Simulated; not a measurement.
# Ir2Se4, LDA +U with spin-orbit coupling: a self-consistent calculation at fixed positions

Program: an electronic-structure code (development build), plane waves with its own PAW datasets. The cell is a known structure type with other elements put in, then strained and with its atoms displaced. It was generated, and needn't be a real material.

## Input

Lengths are in Å, energies in eV and positions fractional. Keys for the starting density, mixing and convergence are left out.

```yaml
crystal:
  lattice:
    - [5.078903, -0.313113, 0.078079]
    - [-0.386746, 6.441938, -0.236091]
    - [0.058345, -0.142831, 3.684885]
  atoms:
    - { symbol: Ir, position: [0.002358, 0.971979, 0.026372], spin: 1, spin_axis: [0.01582, -0.03873, 0.99912] }
    - { symbol: Ir, position: [0.454494, 0.478113, 0.480932], spin: 1, spin_axis: [0.01582, -0.03873, 0.99912] }
    - { symbol: Se, position: [0.215478, 0.350019, 0.071698] }
    - { symbol: Se, position: [0.811587, 0.619167, 0.955426] }
    - { symbol: Se, position: [0.625319, 0.110894, 0.466792] }
    - { symbol: Se, position: [0.331329, 0.903122, 0.550611] }
kpoints:
  mp_grid: { grid: [4, 3, 5], shift: [0.0, 0.5, 0.0] }
magnetization:
  noncollinear: true
  spin_orbit: true
scf:
  occupations: { method: fermi_dirac }
hamiltonian:
  pseudopotentials: { kind: paw_fr }
  xc: lda
  hubbard:
    projectors: all-electron-ortho-atomic
    sites: [{ species: Ir, l: d, u_eff: 1.01 }]
basis:
  ecutwfc: 420
```

## Result

- Free energy: -44916.5552 eV per cell, -7486.0925 eV per atom (its zero depends on the PAW datasets)
- Energy extrapolated to zero smearing: -44916.4908 eV per cell
- Valence electrons: 98
- k-points at the start of the run: 60
- Spin: spinor wavefunctions, with every site's spin moment under 0.01 μB

Electrons near each atom are the smooth valence density's integral over a sphere (radii in Å: Ir 1.40, Se 1.40). The spheres may overlap, only waves up to 11 Å⁻¹ are summed, and the values aren't ionic charges.

| Atom | Electrons |
|---|---|
| Ir 1 | 16.01 |
| Ir 2 | 16.35 |
| Se 3 | 15.73 |
| Se 4 | 15.10 |
| Se 5 | 15.66 |
| Se 6 | 15.74 |

Eigenvalues of the Hubbard occupation matrices (spin and orbital together):

- Ir 1 5d: 0.61 0.61 0.69 0.69 0.87 0.87 0.93 0.93 0.95 0.95
- Ir 2 5d: 0.63 0.63 0.72 0.72 0.83 0.83 0.91 0.91 0.95 0.95

Long-wave Fourier components of the smooth valence density, as its integral over the cell times exp(-iG·r), in electrons:

| h k l | d, Å | Re | Im |
|---|---|---|---|
| 0 1 0 | 6.393 | 3.70 | -2.26 |
| 1 0 0 | 5.050 | -7.60 | -7.01 |
| 1 -1 0 | 4.215 | 14.0 | -7.42 |
| 1 1 0 | 3.751 | 0.44 | 6.60 |
| 0 0 1 | 3.676 | -0.86 | -4.02 |
| 0 1 -1 | 3.292 | -0.90 | 2.21 |
| 0 2 0 | 3.196 | 23.3 | 5.48 |
| 0 1 1 | 3.091 | -19.7 | 4.59 |
| 1 0 1 | 3.007 | 34.6 | 3.88 |
| 1 0 -1 | 2.938 | 40.4 | 4.56 |
| 1 -1 1 | 2.869 | 36.5 | -7.66 |
| 1 -2 0 | 2.860 | -39.4 | -2.18 |
| 1 -1 -1 | 2.681 | 20.3 | 3.23 |
| 1 1 -1 | 2.658 | -25.0 | -2.55 |

This state isn't known to be the ground state.
